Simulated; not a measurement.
# NaO2Ni, PBE +U: a self-consistent calculation at fixed positions

Program: an electronic-structure code (development build), plane waves with its own PAW datasets. The cell is a known structure type with other elements put in, then strained and with its atoms displaced. It was generated, and needn't be a real material.

## Input

Lengths are in Å, energies in eV and positions fractional. Keys for the starting density, mixing and convergence are left out.

```yaml
crystal:
  lattice:
    - [3.125627, -0.068496, -0.006044]
    - [-1.622133, 2.551761, -0.005393]
    - [0.029446, -1.694577, 4.978011]
  atoms:
    - { symbol: Na, position: [0.995479, 0.97826, 0.990447] }
    - { symbol: O, position: [0.212793, 0.490978, 0.706178] }
    - { symbol: O, position: [0.721149, 0.491889, 0.273187] }
    - { symbol: Ni, position: [0.488342, 0.976007, 0.511978] }
kpoints:
  mp_grid: { grid: [7, 7, 4], shift: [0.0, 0.0, 0.5] }
magnetization:
  spin_polarized: true
  magnetic_field: 52.38
scf:
  occupations: { method: fermi_dirac }
hamiltonian:
  pseudopotentials: { kind: paw }
  xc: pbe
  hubbard:
    projectors: all-electron-ortho-atomic
    sites: [{ species: Ni, l: d, u_eff: 5.86 }]
basis:
  ecutwfc: 420
```

## Result

- Free energy: -8457.9331 eV per cell, -2114.4833 eV per atom (its zero depends on the PAW datasets)
- Energy extrapolated to zero smearing: -8457.9061 eV per cell
- Valence electrons: 39
- k-points at the start of the run: 98
- Spin: collinear
- Total spin moment of the cell: about 1.0 μB

Electrons near each atom are the smooth valence density's integral over a sphere (radii in Å: Na 1.40, O 0.95, Ni 1.38). The spheres may overlap, only waves up to 11 Å⁻¹ are summed, and the values aren't ionic charges. The spin moments are the program's own, from other spheres that don't overlap.

| Atom | Electrons | Spin moment, μB |
|---|---|---|
| Na 1 | 8.80 | 0.00 |
| O 2 | 5.70 | -0.10 |
| O 3 | 5.59 | -0.24 |
| Ni 4 | 18.00 | 1.28 |

Eigenvalues of the Hubbard occupation matrices (spin up; spin down):

- Ni 4 3d: 0.82 0.98 0.99 0.99 1.00; 0.18 0.26 1.00 1.00 1.00

Long-wave Fourier components of the smooth valence density, as its integral over the cell times exp(-iG·r), in electrons:

| h k l | d, Å | Re | Im |
|---|---|---|---|
| 0 0 1 | 4.972 | -10.3 | 1.51 |
| 1 -1 0 | 2.666 | -6.51 | 0.28 |
| 1 0 0 | 2.559 | -5.92 | -0.72 |
| 1 -1 1 | 2.546 | 10.8 | -3.86 |
| 0 0 2 | 2.486 | 11.1 | -2.01 |
| 0 1 -1 | 2.483 | -4.15 | -2.23 |
| 1 0 -1 | 2.461 | 10.6 | 0.53 |
| 0 1 0 | 2.379 | 10.2 | 2.20 |
| 1 -1 -1 | 2.192 | 23.4 | -0.39 |
| 1 0 1 | 2.126 | 22.6 | 2.17 |
| 0 1 -2 | 2.092 | 21.7 | 2.85 |
| 1 -1 2 | 2.006 | -2.41 | 3.16 |
| 1 0 -2 | 1.967 | -2.62 | -2.57 |
| 0 1 1 | 1.917 | -3.86 | 0.36 |

This state isn't known to be the ground state.
